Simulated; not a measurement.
# Se2Cl8, r2SCAN: a self-consistent calculation at fixed positions

Program: an electronic-structure code (development build), plane waves with its own PAW datasets. The cell is a known structure type with other elements put in, then strained and with its atoms displaced. It was generated, and needn't be a real material.

## Input

Lengths are in Å, energies in eV and positions fractional. Keys for the starting density, mixing and convergence are left out.

```yaml
crystal:
  lattice:
    - [-4.148324, 4.144355, 3.760858]
    - [4.143267, -4.139177, 3.749535]
    - [4.145049, 4.135902, -3.75513]
  atoms:
    - { symbol: Se, position: [0.136533, 0.886397, 0.260887] }
    - { symbol: Se, position: [0.880718, 0.142286, 0.760354] }
    - { symbol: Cl, position: [0.359366, 0.785822, 0.547687] }
    - { symbol: Cl, position: [0.795868, 0.734821, 0.449428] }
    - { symbol: Cl, position: [0.730853, 0.791094, 0.934857] }
    - { symbol: Cl, position: [0.78989, 0.344311, 0.045898] }
    - { symbol: Cl, position: [0.646673, 0.204541, 0.446219] }
    - { symbol: Cl, position: [0.203435, 0.630876, 0.934807] }
    - { symbol: Cl, position: [0.262339, 0.205411, 0.058045] }
    - { symbol: Cl, position: [0.2064, 0.270136, 0.559549] }
kpoints:
  mp_grid: { grid: [3, 3, 3], shift: [0.0, 0.5, 0.5] }
magnetization:
  spin_polarized: false
scf:
  occupations: { method: fermi_dirac }
  lower_state_search: "off"
hamiltonian:
  pseudopotentials: { kind: paw }
  xc: r2scan
basis:
  ecutwfc: 500
```

## Result

- Free energy: -19624.4758 eV per cell, -1962.4476 eV per atom (its zero depends on the PAW datasets)
- Energy extrapolated to zero smearing: -19624.4625 eV per cell
- Valence electrons: 88
- k-points at the start of the run: 14
- Spin: not polarised

Electrons near each atom are the smooth valence density's integral over a sphere (radii in Å: Se 1.40, Cl 1.28). The spheres may overlap, only waves up to 11 Å⁻¹ are summed, and the values aren't ionic charges.

| Atom | Electrons |
|---|---|
| Se 1 | 14.26 |
| Se 2 | 14.33 |
| Cl 3 | 6.03 |
| Cl 4 | 6.02 |
| Cl 5 | 6.01 |
| Cl 6 | 6.05 |
| Cl 7 | 6.03 |
| Cl 8 | 6.01 |
| Cl 9 | 6.03 |
| Cl 10 | 6.02 |

Long-wave Fourier components of the smooth valence density, as the integral over the cell of the density times exp(-iG·r), in electrons:

| h k l | d, Å | Re | Im |
|---|---|---|---|
| 1 -1 0 | 5.860 | -0.70 | 1.29 |
| 0 0 1 | 5.856 | -0.35 | 1.00 |
| 1 0 -1 | 5.569 | 19.3 | -0.02 |
| 1 0 0 | 5.567 | 17.1 | -0.84 |
| 0 1 0 | 5.562 | 16.6 | -2.06 |
| 0 1 -1 | 5.559 | -18.3 | 0.27 |
| 1 -1 -1 | 4.144 | 29.4 | 2.39 |
| 1 -1 1 | 4.140 | -29.5 | 0.94 |
| 1 1 -1 | 3.755 | 0.20 | 0.30 |
| 2 -1 -1 | 3.327 | 5.92 | 0.59 |
| 2 -1 0 | 3.325 | -7.54 | -0.30 |
| 1 0 -2 | 3.323 | -7.72 | -0.63 |
| 1 -2 0 | 3.322 | -7.75 | -3.22 |
| 1 0 1 | 3.322 | -8.20 | 2.16 |

This state isn't known to be the ground state.
